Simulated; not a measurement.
# Co8B2Ce2, PBE: a self-consistent calculation at fixed positions

Program: an electronic-structure code (development build), plane waves with its own PAW datasets. The cell is strained, with displaced atoms. It was generated, and needn't be a real material.

## Input

Lengths are in Å, energies in eV and positions fractional. Keys for the starting density, mixing and convergence are left out.

```yaml
crystal:
  lattice:
    - [4.993568, 0.014517, -0.012715]
    - [-2.484212, 4.317834, -0.003409]
    - [-0.017611, -0.01562, 6.895274]
  atoms:
    - { symbol: Co, position: [0.301861, 0.65618, 0.000635] }
    - { symbol: Co, position: [0.678096, 0.329967, 0.989423] }
    - { symbol: B, position: [0.334293, 0.683075, 0.51356] }
    - { symbol: B, position: [0.632341, 0.328149, 0.514508] }
    - { symbol: Co, position: [0.522168, 0.963645, 0.294904] }
    - { symbol: Co, position: [0.440862, 0.476652, 0.304795] }
    - { symbol: Co, position: [0.968217, 0.451972, 0.300245] }
    - { symbol: Co, position: [0.995278, 0.491369, 0.735316] }
    - { symbol: Co, position: [0.533636, 0.529192, 0.707735] }
    - { symbol: Co, position: [0.502416, 0.989142, 0.730602] }
    - { symbol: Ce, position: [0.984549, 0.013344, 0.509474] }
    - { symbol: Ce, position: [0.980652, 0.954112, 0.02074] }
kpoints:
  mp_grid: { grid: [4, 4, 3], shift: [0.5, 0.0, 0.5] }
magnetization:
  spin_polarized: false
scf:
  occupations: { method: fermi_dirac }
  lower_state_search: "off"
hamiltonian:
  pseudopotentials: { kind: paw }
  xc: pbe
basis:
  ecutwfc: 420
```

## Result

- Free energy: -54474.6036 eV per cell, -4539.5503 eV per atom (its zero depends on the PAW datasets)
- Energy extrapolated to zero smearing: -54474.3208 eV per cell
- Valence electrons: 166
- k-points at the start of the run: 24
- Spin: not polarised

Electrons near each atom are the smooth valence density's integral over a sphere (radii in Å: Co 1.39, B 1.15, Ce 1.40). The spheres may overlap, only waves up to 11 Å⁻¹ are summed, and the values aren't ionic charges.

| Atom | Electrons |
|---|---|
| Co 1 | 16.96 |
| Co 2 | 16.95 |
| B 3 | 3.25 |
| B 4 | 3.16 |
| Co 5 | 17.25 |
| Co 6 | 17.28 |
| Co 7 | 17.18 |
| Co 8 | 17.27 |
| Co 9 | 17.40 |
| Co 10 | 17.30 |
| Ce 11 | 9.65 |
| Ce 12 | 9.51 |

Long-wave Fourier components of the smooth valence density, as its integral over the cell times exp(-iG·r), in electrons:

| h k l | d, Å | Re | Im |
|---|---|---|---|
| 0 0 1 | 6.895 | 4.25 | 2.38 |
| 1 0 0 | 4.335 | -26.9 | 4.03 |
| 0 1 0 | 4.325 | -31.1 | 0.60 |
| 1 -1 0 | 4.314 | -33.2 | 10.7 |
| 1 0 -1 | 3.681 | 4.05 | 0.78 |
| 0 1 -1 | 3.671 | -0.58 | 3.64 |
| 1 -1 -1 | 3.661 | -20.7 | -2.78 |
| 1 0 1 | 3.659 | -4.96 | -2.46 |
| 0 1 1 | 3.656 | -9.22 | 0.37 |
| 1 -1 1 | 3.654 | -3.61 | -7.52 |
| 0 0 2 | 3.448 | -29.2 | 10.1 |
| 1 0 -2 | 2.707 | 15.5 | -0.97 |
| 0 1 -2 | 2.702 | 7.89 | 4.88 |
| 1 -1 -2 | 2.696 | 18.3 | 0.73 |

This state isn't known to be the ground state.
